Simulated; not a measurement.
# Sb2Mg2Cu2, r2SCAN: a self-consistent calculation at fixed positions

Program: an electronic-structure code (development build), plane waves with its own PAW datasets. The cell is a slab in vacuum. It was generated, and needn't be a real material.

## Input

Lengths are in Å, energies in eV and positions fractional. Keys for the starting density, mixing and convergence are left out.

```yaml
crystal:
  lattice:
    - [4.417813, 0.0, 0.0]
    - [-0.040321, -6.145943, 0.0]
    - [0.0, 0.0, 19.24134154]
  atoms:
    - { symbol: Sb, position: [0.268922, 0.273519, 0.44351807] }
    - { symbol: Sb, position: [0.772409, 0.749606, 0.55824286] }
    - { symbol: Mg, position: [0.291499, 0.712435, 0.44731047] }
    - { symbol: Mg, position: [0.826011, 0.213717, 0.55696678] }
    - { symbol: Cu, position: [0.811315, 0.495944, 0.44175714] }
    - { symbol: Cu, position: [0.305671, 0.979867, 0.55711083] }
kpoints:
  mp_grid: { grid: [4, 3, 1], shift: [0.0, 0.5, 0.0] }
magnetization:
  spin_polarized: false
scf:
  occupations: { method: fermi_dirac }
  lower_state_search: "off"
hamiltonian:
  pseudopotentials: { kind: paw }
  xc: r2scan
efield:
  axis: 3
  dipole_correction: true
basis:
  ecutwfc: 500
```

## Result

- Free energy: -30112.2704 eV per cell, -5018.7117 eV per atom (its zero depends on the PAW datasets)
- Energy extrapolated to zero smearing: -30112.2516 eV per cell
- Valence electrons: 88
- k-points at the start of the run: 7
- Spin: not polarised

Electrons near each atom are the smooth valence density's integral over a sphere (radii in Å: Sb 1.40, Mg 1.40, Cu 1.40). The spheres may overlap, only waves up to 11 Å⁻¹ are summed, and the values aren't ionic charges.

| Atom | Electrons |
|---|---|
| Sb 1 | 13.20 |
| Sb 2 | 13.17 |
| Mg 3 | 8.95 |
| Mg 4 | 8.84 |
| Cu 5 | 18.62 |
| Cu 6 | 18.56 |

Long-wave Fourier components of the smooth valence density, as its integral over the cell times exp(-iG·r), in electrons:

| h k l | d, Å | Re | Im |
|---|---|---|---|
| 0 0 1 | 19.241 | -81.5 | 0.27 |
| 0 0 2 | 9.621 | 63.5 | -0.43 |
| 0 0 3 | 6.414 | -38.2 | 0.39 |
| 0 1 0 | 6.146 | -2.14 | 1.90 |
| 0 1 1 | 5.854 | -2.39 | 12.6 |
| 0 1 -1 | 5.854 | 6.30 | -16.2 |
| 0 1 2 | 5.179 | 6.09 | -24.9 |
| 0 1 -2 | 5.179 | -8.99 | 27.9 |
| 0 0 4 | 4.810 | 10.6 | -0.18 |
| 0 1 3 | 4.438 | -8.15 | 33.0 |
| 0 1 -3 | 4.438 | 9.65 | -35.2 |
| 1 0 0 | 4.418 | 2.45 | -0.91 |
| 1 0 1 | 4.306 | -4.20 | -0.24 |
| 1 0 -1 | 4.306 | -0.28 | 2.24 |

This state isn't known to be the ground state.
